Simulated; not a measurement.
# Na8Cl7, PBE: a self-consistent calculation at fixed positions

Program: an electronic-structure code (development build), plane waves with its own PAW datasets. The cell is a crystal's, with a point defect. It was generated, and needn't be a real material.

## Input

Lengths are in Å, energies in eV and positions fractional. Keys for the starting density, mixing and convergence are left out.

```yaml
crystal:
  lattice:
    - [0.0, 5.6195203, 5.6195203]
    - [5.6195203, 0.0, 5.6195203]
    - [5.6195203, 5.6195203, 0.0]
  atoms:
    - { symbol: Na, position: [0.0, 0.0, 0.0] }
    - { symbol: Na, position: [0.0, 0.0, 0.5], spin: 0.1667 }
    - { symbol: Na, position: [0.0, 0.5, 0.0], spin: 0.1667 }
    - { symbol: Na, position: [0.0, 0.5, 0.5], spin: 0.1667 }
    - { symbol: Na, position: [0.5, 0.0, 0.0], spin: 0.1667 }
    - { symbol: Na, position: [0.5, 0.0, 0.5], spin: 0.1667 }
    - { symbol: Na, position: [0.5, 0.5, 0.0], spin: 0.1667 }
    - { symbol: Na, position: [0.5, 0.5, 0.5] }
    - { symbol: Cl, position: [0.25, 0.25, 0.25] }
    - { symbol: Cl, position: [0.25, 0.25, 0.75] }
    - { symbol: Cl, position: [0.25, 0.75, 0.25] }
    - { symbol: Cl, position: [0.25, 0.75, 0.75] }
    - { symbol: Cl, position: [0.75, 0.25, 0.25] }
    - { symbol: Cl, position: [0.75, 0.25, 0.75] }
    - { symbol: Cl, position: [0.75, 0.75, 0.25] }
kpoints:
  mp_grid: { grid: [3, 3, 3], shift: [0.0, 0.0, 0.0] }
magnetization:
  spin_polarized: true
scf:
  occupations: { method: fermi_dirac, width: 0.0871 }
hamiltonian:
  pseudopotentials: { kind: paw }
  xc: pbe
basis:
  ecutwfc: 420
```

## Result

- Free energy: -19472.5019 eV per cell, -1298.1668 eV per atom (its zero depends on the PAW datasets)
- Energy extrapolated to zero smearing: -19472.4918 eV per cell
- Valence electrons: 121
- k-points at the start of the run: 4
- Spin: collinear
- Total spin moment of the cell: about 0.9 μB

Electrons near each atom are the smooth valence density's integral over a sphere (radii in Å: Na 1.40, Cl 1.28). The spheres may overlap, only waves up to 11 Å⁻¹ are summed, and the values aren't ionic charges. The spin moments are the program's own, from other spheres that don't overlap.

| Atom | Electrons | Spin moment, μB |
|---|---|---|
| Na 1 | 8.26 | 0.00 |
| Na 2 | 8.25 | 0.02 |
| Na 3 | 8.25 | 0.02 |
| Na 4 | 8.25 | 0.02 |
| Na 5 | 8.25 | 0.02 |
| Na 6 | 8.25 | 0.02 |
| Na 7 | 8.25 | 0.02 |
| Na 8 | 8.26 | 0.00 |
| Cl 9 | 6.25 | 0.00 |
| Cl 10 | 6.25 | 0.01 |
| Cl 11 | 6.25 | 0.01 |
| Cl 12 | 6.25 | 0.01 |
| Cl 13 | 6.25 | 0.01 |
| Cl 14 | 6.25 | 0.01 |
| Cl 15 | 6.25 | 0.01 |

Long-wave Fourier components of the smooth valence density, as its integral over the cell times exp(-iG·r), in electrons:

| h k l | d, Å | Re | Im |
|---|---|---|---|
| 0 0 1 | 6.489 | 0.00 | -6.08 |
| 0 1 0 | 6.489 | 0.00 | -6.08 |
| 1 0 0 | 6.489 | 0.00 | -6.08 |
| 1 1 1 | 6.489 | 0.00 | 6.08 |
| 0 1 1 | 5.620 | 5.79 | 0.00 |
| 1 0 1 | 5.620 | 5.79 | 0.00 |
| 1 1 0 | 5.620 | 5.79 | 0.00 |
| 1 2 1 | 3.974 | -4.75 | 0.00 |
| 2 1 1 | 3.974 | -4.75 | 0.00 |
| 0 1 -1 | 3.974 | -4.75 | 0.00 |
| 1 0 -1 | 3.974 | -4.75 | 0.00 |
| 1 1 2 | 3.974 | -4.75 | 0.00 |
| 1 -1 0 | 3.974 | -4.75 | 0.00 |
| 0 1 2 | 3.389 | 0.00 | 4.10 |

This state isn't known to be the ground state.
